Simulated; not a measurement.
# NiF3, r2SCAN: a self-consistent calculation at fixed positions

Program: an electronic-structure code (development build), plane waves with its own PAW datasets. The cell is a crystal's, with a point defect. It was generated, and needn't be a real material.

## Input

Lengths are in Å, energies in eV and positions fractional. Keys for the starting density, mixing and convergence are left out.

```yaml
crystal:
  lattice:
    - [3.811968, -0.002714, -0.005835]
    - [-0.002714, 3.804403, -0.000487]
    - [-0.005835, -0.000487, 3.808142]
  atoms:
    - { symbol: Ni, position: [0.500792, 0.536752, 0.505614], spin: 2.0 }
    - { symbol: F, position: [0.496307, 0.482687, 0.977092] }
    - { symbol: F, position: [0.943627, 0.502094, 0.464014] }
    - { symbol: F, position: [0.543199, 0.004933, 0.525638] }
kpoints:
  mp_grid: { grid: [5, 5, 5], shift: [0.0, 0.0, 0.5] }
magnetization:
  spin_polarized: true
scf:
  occupations: { method: methfessel_paxton, width: 0.0168 }
hamiltonian:
  pseudopotentials: { kind: paw }
  xc: r2scan
basis:
  ecutwfc: 500
```

## Result

- Free energy: -8272.6102 eV per cell, -2068.1526 eV per atom (its zero depends on the PAW datasets)
- Energy extrapolated to zero smearing: -8272.6102 eV per cell
- Valence electrons: 39
- k-points at the start of the run: 63
- Spin: collinear
- Total spin moment of the cell: about 1.0 μB

Electrons near each atom are the smooth valence density's integral over a sphere (radii in Å: Ni 1.38, F 0.96). The spheres may overlap, only waves up to 11 Å⁻¹ are summed, and the values aren't ionic charges. The spin moments are the program's own, from other spheres that don't overlap.

| Atom | Electrons | Spin moment, μB |
|---|---|---|
| Ni 1 | 18.54 | 0.96 |
| F 2 | 6.72 | -0.03 |
| F 3 | 6.76 | -0.02 |
| F 4 | 6.73 | -0.02 |

Long-wave Fourier components of the smooth valence density, as its integral over the cell times exp(-iG·r), in electrons:

| h k l | d, Å | Re | Im |
|---|---|---|---|
| 1 0 0 | 3.812 | -20.7 | 3.69 |
| 0 0 1 | 3.808 | -20.3 | 1.01 |
| 0 1 0 | 3.804 | -20.0 | 2.56 |
| 1 0 -1 | 2.698 | 7.49 | -0.23 |
| 1 -1 0 | 2.695 | 7.59 | 1.77 |
| 0 1 -1 | 2.692 | 7.08 | -4.15 |
| 0 1 1 | 2.691 | 7.12 | -2.58 |
| 1 1 0 | 2.691 | 7.55 | -2.51 |
| 1 0 1 | 2.690 | 7.88 | -6.36 |
| 1 -1 -1 | 2.202 | 2.14 | -3.62 |
| 1 1 -1 | 2.200 | 2.08 | 2.10 |
| 1 -1 1 | 2.198 | 1.01 | -1.09 |
| 1 1 1 | 2.195 | 1.03 | 4.64 |
| 2 0 0 | 1.906 | 19.9 | 0.65 |

This state isn't known to be the ground state.
